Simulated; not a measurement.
# Ba2O4Cl2Sb4TeSe2, r2SCAN: a self-consistent calculation at fixed positions

Program: an electronic-structure code (development build), plane waves with its own PAW datasets. The cell is a stack of two films. It was generated, and needn't be a real material.

## Input

Lengths are in Å, energies in eV and positions fractional. Keys for the starting density, mixing and convergence are left out.

```yaml
crystal:
  lattice:
    - [4.755397, 0.154339, 0.047638]
    - [-1.348565, -10.336202, 0.122077]
    - [0.079876, -0.102817, 8.465331]
  atoms:
    - { symbol: Ba, position: [0.848885, 0.907833, 0.317146] }
    - { symbol: Ba, position: [0.343192, 0.296402, 0.18905] }
    - { symbol: O, position: [0.07529, 0.509552, 0.146663] }
    - { symbol: O, position: [0.573723, 0.693643, 0.377615] }
    - { symbol: O, position: [0.09205, 0.705041, 0.357152] }
    - { symbol: O, position: [0.604105, 0.502515, 0.143131] }
    - { symbol: Cl, position: [0.846118, 0.221531, 0.382829] }
    - { symbol: Cl, position: [0.365061, 0.000852, 0.142181] }
    - { symbol: Sb, position: [0.865235, 0.563302, 0.372957] }
    - { symbol: Sb, position: [0.331749, 0.659519, 0.140063] }
    - { symbol: Sb, position: [0.097193, 0.838497, 0.908624] }
    - { symbol: Sb, position: [0.934986, 0.484149, 0.62005] }
    - { symbol: Te, position: [0.803108, 0.291284, 0.832452] }
    - { symbol: Se, position: [0.191813, 0.037255, 0.682334] }
    - { symbol: Se, position: [0.495341, 0.659921, 0.771521] }
kpoints:
  mp_grid: { grid: [4, 2, 2], shift: [0.5, 0.5, 0.5] }
magnetization:
  spin_polarized: false
scf:
  occupations: { method: gaussian, width: 0.0297 }
  lower_state_search: "off"
hamiltonian:
  pseudopotentials: { kind: paw }
  xc: r2scan
basis:
  ecutwfc: 500
```

## Result

- Free energy: -60317.3176 eV per cell, -4021.1545 eV per atom (its zero depends on the PAW datasets)
- Energy extrapolated to zero smearing: -60317.3147 eV per cell
- Valence electrons: 166
- k-points at the start of the run: 8
- Spin: not polarised

Electrons near each atom are the smooth valence density's integral over a sphere (radii in Å: Ba 1.40, O 0.95, Cl 1.28, Sb 1.40, Te 1.40, Se 1.40). The spheres may overlap, only waves up to 11 Å⁻¹ are summed, and the values aren't ionic charges.

| Atom | Electrons |
|---|---|
| Ba 1 | 7.41 |
| Ba 2 | 7.43 |
| O 3 | 5.77 |
| O 4 | 5.66 |
| O 5 | 5.96 |
| O 6 | 5.61 |
| Cl 7 | 6.26 |
| Cl 8 | 6.29 |
| Sb 9 | 14.18 |
| Sb 10 | 13.42 |
| Sb 11 | 12.81 |
| Sb 12 | 13.30 |
| Te 13 | 14.01 |
| Se 14 | 14.74 |
| Se 15 | 14.72 |

Long-wave Fourier components of the smooth valence density, as its integral over the cell times exp(-iG·r), in electrons:

| h k l | d, Å | Re | Im |
|---|---|---|---|
| 0 1 0 | 10.284 | -27.2 | 24.2 |
| 0 0 1 | 8.462 | 2.01 | -4.38 |
| 0 1 1 | 6.619 | 16.2 | 16.3 |
| 0 1 -1 | 6.453 | -5.65 | -10.4 |
| 0 2 0 | 5.142 | 4.64 | -18.4 |
| 1 0 0 | 4.695 | 17.3 | -3.97 |
| 1 -1 0 | 4.558 | -15.2 | -14.8 |
| 0 2 1 | 4.446 | -22.5 | 12.6 |
| 0 2 -1 | 4.345 | -7.71 | 15.4 |
| 0 0 2 | 4.231 | -36.2 | 3.67 |
| 1 0 1 | 4.146 | -15.3 | -12.5 |
| 1 0 -1 | 4.066 | -15.9 | -23.0 |
| 1 -1 1 | 4.031 | 3.24 | 3.85 |
| 1 1 0 | 4.031 | 18.6 | -32.0 |

This state isn't known to be the ground state.
